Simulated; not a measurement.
# Zr8Te4O4, PBE: a self-consistent calculation at fixed positions

Program: an electronic-structure code (development build), plane waves with its own PAW datasets. The cell is disordered. It was generated, and needn't be a real material.

## Input

Lengths are in Å, energies in eV and positions fractional. Keys for the starting density, mixing and convergence are left out.

```yaml
crystal:
  lattice:
    - [5.543688, -0.667337, -0.625622]
    - [-0.44559, 6.932974, -0.264031]
    - [-0.344201, -0.237674, 8.779453]
  atoms:
    - { symbol: Zr, position: [0.000591, 0.261193, 0.238091] }
    - { symbol: Zr, position: [0.548154, 0.476816, 0.315058] }
    - { symbol: Zr, position: [0.240828, 0.83168, 0.873962] }
    - { symbol: Zr, position: [0.582819, 0.891508, 0.188459] }
    - { symbol: Te, position: [0.245354, 0.458986, 0.006019] }
    - { symbol: Te, position: [0.295436, 0.168619, 0.655726] }
    - { symbol: O, position: [0.364615, 0.169549, 0.023869] }
    - { symbol: O, position: [0.269962, 0.710692, 0.320745] }
    - { symbol: Zr, position: [0.798973, 0.22646, 0.54999] }
    - { symbol: Zr, position: [0.864202, 0.107608, 0.888237] }
    - { symbol: Te, position: [0.788929, 0.561796, 0.759886] }
    - { symbol: Te, position: [0.933314, 0.641705, 0.141186] }
    - { symbol: Zr, position: [0.505124, 0.810241, 0.591306] }
    - { symbol: Zr, position: [0.980261, 0.841005, 0.459047] }
    - { symbol: O, position: [0.560851, 0.322374, 0.859965] }
    - { symbol: O, position: [0.211855, 0.981423, 0.264164] }
kpoints:
  mp_grid: { grid: [4, 3, 2], shift: [0.5, 0.5, 0.5] }
magnetization:
  spin_polarized: false
scf:
  occupations: { method: fermi_dirac }
  lower_state_search: "off"
hamiltonian:
  pseudopotentials: { kind: paw }
  xc: pbe
basis:
  ecutwfc: 420
```

## Result

- Free energy: -63654.5707 eV per cell, -3978.4107 eV per atom (its zero depends on the PAW datasets)
- Energy extrapolated to zero smearing: -63654.3104 eV per cell
- Valence electrons: 184
- k-points at the start of the run: 12
- Spin: not polarised

Electrons near each atom are the smooth valence density's integral over a sphere (radii in Å: Zr 1.40, Te 1.40, O 0.95). The spheres may overlap, only waves up to 11 Å⁻¹ are summed, and the values aren't ionic charges.

| Atom | Electrons |
|---|---|
| Zr 1 | 10.01 |
| Zr 2 | 9.99 |
| Zr 3 | 10.02 |
| Zr 4 | 9.91 |
| Te 5 | 14.28 |
| Te 6 | 14.19 |
| O 7 | 5.46 |
| O 8 | 5.59 |
| Zr 9 | 10.07 |
| Zr 10 | 9.87 |
| Te 11 | 14.20 |
| Te 12 | 14.29 |
| Zr 13 | 10.06 |
| Zr 14 | 10.02 |
| O 15 | 5.55 |
| O 16 | 5.50 |

Long-wave Fourier components of the smooth valence density, as its integral over the cell times exp(-iG·r), in electrons:

| h k l | d, Å | Re | Im |
|---|---|---|---|
| 0 0 1 | 8.659 | 9.72 | -2.02 |
| 0 1 0 | 6.814 | -3.18 | 1.75 |
| 0 1 -1 | 5.608 | -29.4 | -8.27 |
| 1 0 0 | 5.458 | 5.65 | -4.87 |
| 0 1 1 | 5.133 | -1.35 | 1.60 |
| 1 0 -1 | 4.993 | 10.4 | -2.91 |
| 1 -1 0 | 4.717 | 0.07 | -12.6 |
| 0 0 2 | 4.329 | -12.6 | -6.83 |
| 1 0 1 | 4.315 | 0.20 | -19.6 |
| 1 -1 -1 | 4.281 | -17.3 | 2.67 |
| 1 -1 1 | 4.016 | 8.63 | 5.19 |
| 1 1 0 | 3.914 | -4.07 | -8.89 |
| 0 1 -2 | 3.814 | 7.60 | -3.18 |
| 1 1 -1 | 3.814 | -18.1 | 17.1 |

This state isn't known to be the ground state.
